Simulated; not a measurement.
# NaWO3, a composed functional: a self-consistent calculation at fixed positions

Program: an electronic-structure code (development build), plane waves with its own PAW datasets. The cell matches entry 4124869 of the Crystallography Open Database, at 1.018 times its volume per atom.

## Input

Lengths are in Å, energies in eV and positions fractional. Keys for the starting density, mixing and convergence are left out.

```yaml
crystal:
  lattice:
    - [3.88241159, 0.0, 0.0]
    - [0.0, 3.88241159, 0.0]
    - [0.0, 0.0, 3.88241159]
  atoms:
    - { symbol: Na, position: [0.0, 0.0, 0.0] }
    - { symbol: W, position: [0.5, 0.5, 0.5] }
    - { symbol: O, position: [0.5, 0.5, 0.0] }
    - { symbol: O, position: [0.0, 0.5, 0.5] }
    - { symbol: O, position: [0.5, 0.0, 0.5] }
kpoints:
  mp_grid: { grid: [5, 5, 5], shift: [0.0, 0.0, 0.0] }
magnetization:
  spin_polarized: false
scf:
  occupations: { method: fermi_dirac }
hamiltonian:
  pseudopotentials: { kind: paw }
  xc: { exchange: { slater: 0.8, rpbe: 0.2 }, correlation: lda }
basis:
  ecutwfc: 420
```

## Result

- Free energy: -13356.1914 eV per cell, -2671.2383 eV per atom (its zero depends on the PAW datasets)
- Energy extrapolated to zero smearing: -13356.1645 eV per cell
- Valence electrons: 41
- k-points at the start of the run: 10
- Spin: not polarised

Electrons near each atom are the smooth valence density's integral over a sphere (radii in Å: Na 1.40, W 1.40, O 0.95). The spheres may overlap, only waves up to 11 Å⁻¹ are summed, and the values aren't ionic charges.

| Atom | Electrons |
|---|---|
| Na 1 | 8.24 |
| W 2 | 13.40 |
| O 3 | 5.79 |
| O 4 | 5.79 |
| O 5 | 5.79 |

Long-wave Fourier components of the smooth valence density, as its integral over the cell times exp(-iG·r), in electrons:

| h k l | d, Å | Re | Im |
|---|---|---|---|
| 0 0 1 | 3.882 | -6.88 | 0.00 |
| 0 1 0 | 3.882 | -6.88 | 0.00 |
| 1 0 0 | 3.882 | -6.88 | 0.00 |
| 0 1 1 | 2.745 | 8.63 | 0.00 |
| 0 1 -1 | 2.745 | 8.63 | 0.00 |
| 1 0 1 | 2.745 | 8.63 | 0.00 |
| 1 0 -1 | 2.745 | 8.63 | 0.00 |
| 1 1 0 | 2.745 | 8.63 | 0.00 |
| 1 -1 0 | 2.745 | 8.63 | 0.00 |
| 1 1 1 | 2.241 | 11.4 | 0.00 |
| 1 1 -1 | 2.241 | 11.4 | 0.00 |
| 1 -1 1 | 2.241 | 11.4 | 0.00 |
| 1 -1 -1 | 2.241 | 11.4 | 0.00 |
| 0 0 2 | 1.941 | 17.6 | 0.00 |

This state isn't known to be the ground state.
